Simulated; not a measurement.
# Sn2Zr2F12, r2SCAN: a self-consistent calculation at fixed positions

Program: an electronic-structure code (development build), plane waves with its own PAW datasets. The cell is a slab in vacuum. It was generated, and needn't be a real material.

## Input

Lengths are in Å, energies in eV and positions fractional. Keys for the starting density, mixing and convergence are left out.

```yaml
crystal:
  lattice:
    - [6.494938, 0.0, 0.0]
    - [-2.760296, -6.236835, 0.0]
    - [0.0, 0.0, 21.53906176]
  atoms:
    - { symbol: Sn, position: [0.770156, 0.258938, 0.47920662] }
    - { symbol: Sn, position: [0.272465, 0.765024, 0.47236562] }
    - { symbol: Zr, position: [0.761814, 0.768423, 0.59345907] }
    - { symbol: Zr, position: [0.266844, 0.258552, 0.60536814] }
    - { symbol: F, position: [0.675301, 0.90605, 0.51619641] }
    - { symbol: F, position: [0.794485, 0.565908, 0.52776925] }
    - { symbol: F, position: [0.332217, 0.093884, 0.42531822] }
    - { symbol: F, position: [0.163075, 0.401108, 0.42655675] }
    - { symbol: F, position: [0.910019, 0.038956, 0.39932888] }
    - { symbol: F, position: [0.559545, 0.474677, 0.39463186] }
    - { symbol: F, position: [0.096618, 0.959542, 0.54865571] }
    - { symbol: F, position: [0.408908, 0.510309, 0.55189955] }
    - { symbol: F, position: [0.537704, 0.817517, 0.39541449] }
    - { symbol: F, position: [0.956201, 0.67591, 0.3954816] }
    - { symbol: F, position: [0.515576, 0.190223, 0.55058441] }
    - { symbol: F, position: [0.006999, 0.272186, 0.55484579] }
kpoints:
  mp_grid: { grid: [3, 3, 1], shift: [0.0, 0.0, 0.0] }
magnetization:
  spin_polarized: false
scf:
  occupations: { method: methfessel_paxton, width: 0.0111 }
  lower_state_search: "off"
hamiltonian:
  pseudopotentials: { kind: paw }
  xc: r2scan
efield:
  axis: 3
  dipole_correction: true
  amplitude: 0.181
basis:
  ecutwfc: 500
```

## Result

- Free energy: -30173.9714 eV per cell, -1885.8732 eV per atom (its zero depends on the PAW datasets)
- Energy extrapolated to zero smearing: -30173.9712 eV per cell
- Valence electrons: 136
- k-points at the start of the run: 5
- Spin: not polarised

Electrons near each atom are the smooth valence density's integral over a sphere (radii in Å: Sn 1.40, Zr 1.40, F 0.96). The spheres may overlap, only waves up to 11 Å⁻¹ are summed, and the values aren't ionic charges.

| Atom | Electrons |
|---|---|
| Sn 1 | 11.85 |
| Sn 2 | 11.79 |
| Zr 3 | 9.78 |
| Zr 4 | 9.92 |
| F 5 | 6.72 |
| F 6 | 6.73 |
| F 7 | 6.54 |
| F 8 | 6.52 |
| F 9 | 6.40 |
| F 10 | 6.36 |
| F 11 | 6.71 |
| F 12 | 6.75 |
| F 13 | 6.50 |
| F 14 | 6.47 |
| F 15 | 6.73 |
| F 16 | 6.76 |

Long-wave Fourier components of the smooth valence density, as its integral over the cell times exp(-iG·r), in electrons:

| h k l | d, Å | Re | Im |
|---|---|---|---|
| 0 0 1 | 21.539 | -121 | -3.27 |
| 0 0 2 | 10.770 | 82.5 | 4.72 |
| 0 0 3 | 7.180 | -35.5 | -2.48 |
| 0 1 0 | 6.237 | 1.50 | -2.62 |
| 0 1 1 | 5.991 | 4.44 | 3.06 |
| 0 1 -1 | 5.991 | -7.71 | 2.72 |
| 1 0 0 | 5.939 | -2.15 | 3.15 |
| 1 0 1 | 5.726 | 2.77 | -2.76 |
| 1 0 -1 | 5.726 | 0.89 | -3.47 |
| 1 -1 0 | 5.572 | 12.2 | 2.20 |
| 0 1 2 | 5.397 | -7.30 | -3.53 |
| 0 1 -2 | 5.397 | 11.1 | -3.32 |
| 1 -1 1 | 5.395 | -5.63 | 9.01 |
| 1 -1 -1 | 5.395 | -8.22 | -13.0 |

This state isn't known to be the ground state.
